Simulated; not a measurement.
# S2CuSc, revPBE0: a self-consistent calculation at fixed positions

Program: an electronic-structure code (development build), plane waves with its own PAW datasets. The cell is strained, with displaced atoms. It was generated, and needn't be a real material.

## Input

Lengths are in Å, energies in eV and positions fractional. Keys for the starting density, mixing and convergence are left out.

```yaml
crystal:
  lattice:
    - [1.846523, 3.19349, -0.000225]
    - [-1.842394, 3.191106, -0.033372]
    - [0.054142, -0.031684, 6.165549]
  atoms:
    - { symbol: S, position: [0.379273, 0.337118, 0.802726] }
    - { symbol: S, position: [0.684281, 0.661577, 0.27083] }
    - { symbol: Cu, position: [0.321924, 0.296781, 0.384936], spin: 1.0 }
    - { symbol: Sc, position: [0.97092, 0.054463, 0.001805] }
kpoints:
  mp_grid: { grid: [3, 3, 2], shift: [0, 0, 0] }
magnetization:
  spin_polarized: true
scf:
  occupations: { method: fermi_dirac }
hamiltonian:
  pseudopotentials: { kind: paw }
  xc: revpbe0
basis:
  ecutwfc: 420
```

## Result

The hybrid ran on the mesh above. Its free energy and density were then corrected to a 6×6×3 mesh, by adding the change that a revPBE run showed between the two meshes.

- Free energy: -10580.1315 eV per cell, -2645.0329 eV per atom (its zero depends on the PAW datasets)
- Valence electrons: 42
- k-points at the start of the run: 10
- Spin: collinear, with every site's spin moment under 0.01 μB

Electrons near each atom are the smooth valence density's integral over a sphere (radii in Å: S 1.32, Cu 1.40, Sc 1.40). The spheres may overlap, only waves up to 11 Å⁻¹ are summed, and the values aren't ionic charges.

| Atom | Electrons |
|---|---|
| S 1 | 5.55 |
| S 2 | 5.70 |
| Cu 3 | 18.89 |
| Sc 4 | 9.67 |

Long-wave Fourier components of the smooth valence density, as the integral over the cell of the density times exp(-iG·r), in electrons:

| h k l | d, Å | Re | Im |
|---|---|---|---|
| 0 0 1 | 6.165 | -3.01 | -12.0 |
| 1 0 0 | 3.196 | -3.47 | -11.6 |
| 1 1 0 | 3.192 | -6.86 | 9.60 |
| 0 1 0 | 3.192 | -1.28 | -16.6 |
| 0 0 2 | 3.082 | 3.34 | 17.0 |
| 0 1 -1 | 2.858 | 13.5 | 4.46 |
| 1 0 1 | 2.849 | 5.26 | 13.2 |
| 1 1 -1 | 2.847 | 11.6 | -14.9 |
| 1 0 -1 | 2.825 | 14.7 | 6.51 |
| 1 1 1 | 2.823 | 15.9 | 0.64 |
| 0 1 1 | 2.811 | 3.19 | 9.95 |
| 0 1 -2 | 2.240 | -7.14 | 1.00 |
| 1 0 2 | 2.230 | 16.6 | -7.21 |
| 1 1 -2 | 2.229 | 13.4 | 9.82 |

This state isn't known to be the ground state.
